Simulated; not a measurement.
# K2Ni2O6, r2SCAN: a self-consistent calculation at fixed positions

Program: an electronic-structure code (development build), plane waves with its own PAW datasets. The cell is a known structure type with other elements put in, at an estimated volume. It was generated, and needn't be a real material.

## Input

Lengths are in Å, energies in eV and positions fractional. Keys for the starting density, mixing and convergence are left out.

```yaml
crystal:
  lattice:
    - [3.90177448, 3.90177448, 0.0]
    - [3.90177448, -3.90177448, 0.0]
    - [0.0, 0.0, 3.93360113]
  atoms:
    - { symbol: K, position: [0.0, 0.0, 0.0] }
    - { symbol: K, position: [0.5, 0.5, 0.0] }
    - { symbol: Ni, position: [0.0, 0.5, 0.522] }
    - { symbol: Ni, position: [0.5, 0.0, 0.522] }
    - { symbol: O, position: [0.0, 0.5, 0.979] }
    - { symbol: O, position: [0.5, 0.0, 0.979] }
    - { symbol: O, position: [0.25, 0.25, 0.488] }
    - { symbol: O, position: [0.75, 0.75, 0.488] }
    - { symbol: O, position: [0.25, 0.75, 0.488] }
    - { symbol: O, position: [0.75, 0.25, 0.488] }
kpoints:
  mp_grid: { grid: [3, 3, 5], shift: [0.0, 0.0, 0.5] }
magnetization:
  spin_polarized: true
scf:
  occupations: { method: fermi_dirac }
hamiltonian:
  pseudopotentials: { kind: paw }
  xc: r2scan
basis:
  ecutwfc: 500
```

## Result

- Free energy: -18178.3679 eV per cell, -1817.8368 eV per atom (its zero depends on the PAW datasets)
- Energy extrapolated to zero smearing: -18178.2126 eV per cell
- Valence electrons: 90
- k-points at the start of the run: 9
- Spin: collinear
- Total spin moment of the cell: about 6.4 μB

Electrons near each atom are the smooth valence density's integral over a sphere (radii in Å: K 1.40, Ni 1.38, O 0.95). The spheres may overlap, only waves up to 11 Å⁻¹ are summed, and the values aren't ionic charges. The spin moments are the program's own, from other spheres that don't overlap.

| Atom | Electrons | Spin moment, μB |
|---|---|---|
| K 1 | 7.92 | 0.00 |
| K 2 | 7.92 | 0.00 |
| Ni 3 | 18.28 | 1.21 |
| Ni 4 | 18.28 | 1.21 |
| O 5 | 5.52 | 0.57 |
| O 6 | 5.52 | 0.57 |
| O 7 | 5.51 | 0.58 |
| O 8 | 5.51 | 0.58 |
| O 9 | 5.51 | 0.58 |
| O 10 | 5.51 | 0.58 |

Long-wave Fourier components of the smooth valence density, as its integral over the cell times exp(-iG·r), in electrons:

| h k l | d, Å | Re | Im |
|---|---|---|---|
| 0 0 1 | 3.934 | -27.0 | 3.90 |
| 1 1 0 | 3.902 | -27.2 | 0.00 |
| 1 -1 0 | 3.902 | -27.2 | 0.00 |
| 1 1 1 | 2.770 | 26.5 | -4.69 |
| 1 1 -1 | 2.770 | 26.5 | 4.69 |
| 1 -1 1 | 2.770 | 26.5 | -4.69 |
| 1 -1 -1 | 2.770 | 26.5 | 4.69 |
| 0 2 0 | 2.759 | 26.5 | 0.00 |
| 2 0 0 | 2.759 | 26.5 | 0.00 |
| 0 2 1 | 2.259 | 5.25 | 5.17 |
| 0 2 -1 | 2.259 | 5.25 | -5.17 |
| 2 0 1 | 2.259 | 5.25 | 5.17 |
| 2 0 -1 | 2.259 | 5.25 | -5.17 |
| 0 0 2 | 1.967 | 42.3 | -2.40 |

This state isn't known to be the ground state.
